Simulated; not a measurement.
# NaYbSe2, PBE: a self-consistent calculation at fixed positions

Program: an electronic-structure code (development build), plane waves with its own PAW datasets. The cell is strained, with displaced atoms. It was generated, and needn't be a real material.

## Input

Lengths are in Å, energies in eV and positions fractional. Keys for the starting density, mixing and convergence are left out.

```yaml
crystal:
  lattice:
    - [1.991124, 3.481876, 0.005441]
    - [-2.011087, 3.493402, 0.027257]
    - [-0.030581, -2.292869, 6.94838]
  atoms:
    - { symbol: Na, position: [0.018727, 0.013102, 0.999859] }
    - { symbol: Yb, position: [0.434376, 0.543828, 0.493226] }
    - { symbol: Se, position: [0.247837, 0.239143, 0.7189] }
    - { symbol: Se, position: [0.720424, 0.794075, 0.275213] }
kpoints:
  mp_grid: { grid: [5, 5, 3], shift: [0.5, 0.0, 0.0] }
magnetization:
  spin_polarized: false
scf:
  occupations: { method: fermi_dirac }
  lower_state_search: "off"
hamiltonian:
  pseudopotentials: { kind: paw }
  xc: pbe
basis:
  ecutwfc: 420
```

## Result

- Free energy: -26225.2737 eV per cell, -6556.3184 eV per atom (its zero depends on the PAW datasets)
- Energy extrapolated to zero smearing: -26225.1803 eV per cell
- Valence electrons: 65
- k-points at the start of the run: 38
- Spin: not polarised

Electrons near each atom are the smooth valence density's integral over a sphere (radii in Å: Na 1.40, Yb 1.40, Se 1.40). The spheres may overlap, only waves up to 11 Å⁻¹ are summed, and the values aren't ionic charges.

| Atom | Electrons |
|---|---|
| Na 1 | 8.26 |
| Yb 2 | 22.08 |
| Se 3 | 15.11 |
| Se 4 | 15.14 |

Long-wave Fourier components of the smooth valence density, as its integral over the cell times exp(-iG·r), in electrons:

| h k l | d, Å | Re | Im |
|---|---|---|---|
| 0 0 1 | 6.959 | -18.8 | -1.02 |
| 0 0 2 | 3.479 | 2.28 | 0.69 |
| 0 1 0 | 3.440 | -5.91 | 3.81 |
| 1 1 -1 | 3.435 | -8.52 | -3.12 |
| 1 0 0 | 3.413 | -11.2 | -8.07 |
| 1 1 0 | 3.317 | 0.72 | 1.10 |
| 1 0 -1 | 3.291 | 0.61 | 3.61 |
| 0 1 -1 | 3.287 | 0.24 | -3.13 |
| 0 1 1 | 2.914 | 42.3 | -5.97 |
| 1 1 -2 | 2.887 | 42.9 | -1.34 |
| 1 0 1 | 2.879 | 41.9 | 8.75 |
| 1 1 1 | 2.689 | -3.53 | -3.92 |
| 1 0 -2 | 2.672 | 0.45 | -5.14 |
| 0 1 -2 | 2.655 | -4.29 | 4.32 |

This state isn't known to be the ground state.
